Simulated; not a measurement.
# RhAgO2, PBE: a self-consistent calculation at fixed positions

Program: an electronic-structure code (development build), plane waves with its own PAW datasets. The cell is a known structure type with other elements put in, then strained and with its atoms displaced. It was generated, and needn't be a real material.

## Input

Lengths are in Å, energies in eV and positions fractional. Keys for the starting density, mixing and convergence are left out.

```yaml
crystal:
  lattice:
    - [3.287435, 0.064567, -0.034943]
    - [-1.587801, 2.90127, -0.015133]
    - [-0.102297, -2.025751, 5.844914]
  atoms:
    - { symbol: Rh, position: [0.465535, 0.985854, 0.484374] }
    - { symbol: Ag, position: [0.996218, 0.990794, 0.992547] }
    - { symbol: O, position: [0.160856, 0.21158, 0.33888] }
    - { symbol: O, position: [0.836521, 0.769742, 0.678563] }
kpoints:
  mp_grid: { grid: [6, 6, 3], shift: [0.0, 0.5, 0.0] }
magnetization:
  spin_polarized: false
scf:
  occupations: { method: fermi_dirac, width: 0.0783 }
  lower_state_search: "off"
hamiltonian:
  pseudopotentials: { kind: paw }
  xc: pbe
basis:
  ecutwfc: 420
```

## Result

- Free energy: -15123.9588 eV per cell, -3780.9897 eV per atom (its zero depends on the PAW datasets)
- Energy extrapolated to zero smearing: -15123.9513 eV per cell
- Valence electrons: 48
- k-points at the start of the run: 54
- Spin: not polarised

Electrons near each atom are the smooth valence density's integral over a sphere (radii in Å: Rh 1.40, Ag 1.40, O 0.95). The spheres may overlap, only waves up to 11 Å⁻¹ are summed, and the values aren't ionic charges.

| Atom | Electrons |
|---|---|
| Rh 1 | 16.34 |
| Ag 2 | 18.45 |
| O 3 | 5.70 |
| O 4 | 5.66 |

Long-wave Fourier components of the smooth valence density, as its integral over the cell times exp(-iG·r), in electrons:

| h k l | d, Å | Re | Im |
|---|---|---|---|
| 0 0 1 | 5.821 | -3.23 | -0.34 |
| 0 0 2 | 2.910 | 17.8 | 3.65 |
| 0 1 -1 | 2.902 | 8.51 | 0.99 |
| 1 0 0 | 2.860 | 6.63 | -1.86 |
| 1 0 -1 | 2.789 | 25.9 | 1.15 |
| 1 -1 0 | 2.787 | 9.73 | -2.07 |
| 0 1 0 | 2.760 | 23.1 | 1.66 |
| 1 -1 1 | 2.678 | 19.8 | 2.40 |
| 0 1 -2 | 2.459 | 12.5 | -2.51 |
| 1 0 1 | 2.391 | 11.1 | 3.70 |
| 1 -1 -1 | 2.377 | 13.1 | -0.59 |
| 1 0 -2 | 2.271 | -5.05 | -1.65 |
| 0 1 1 | 2.221 | -4.50 | -0.48 |
| 1 -1 2 | 2.186 | -3.09 | -1.01 |

This state isn't known to be the ground state.
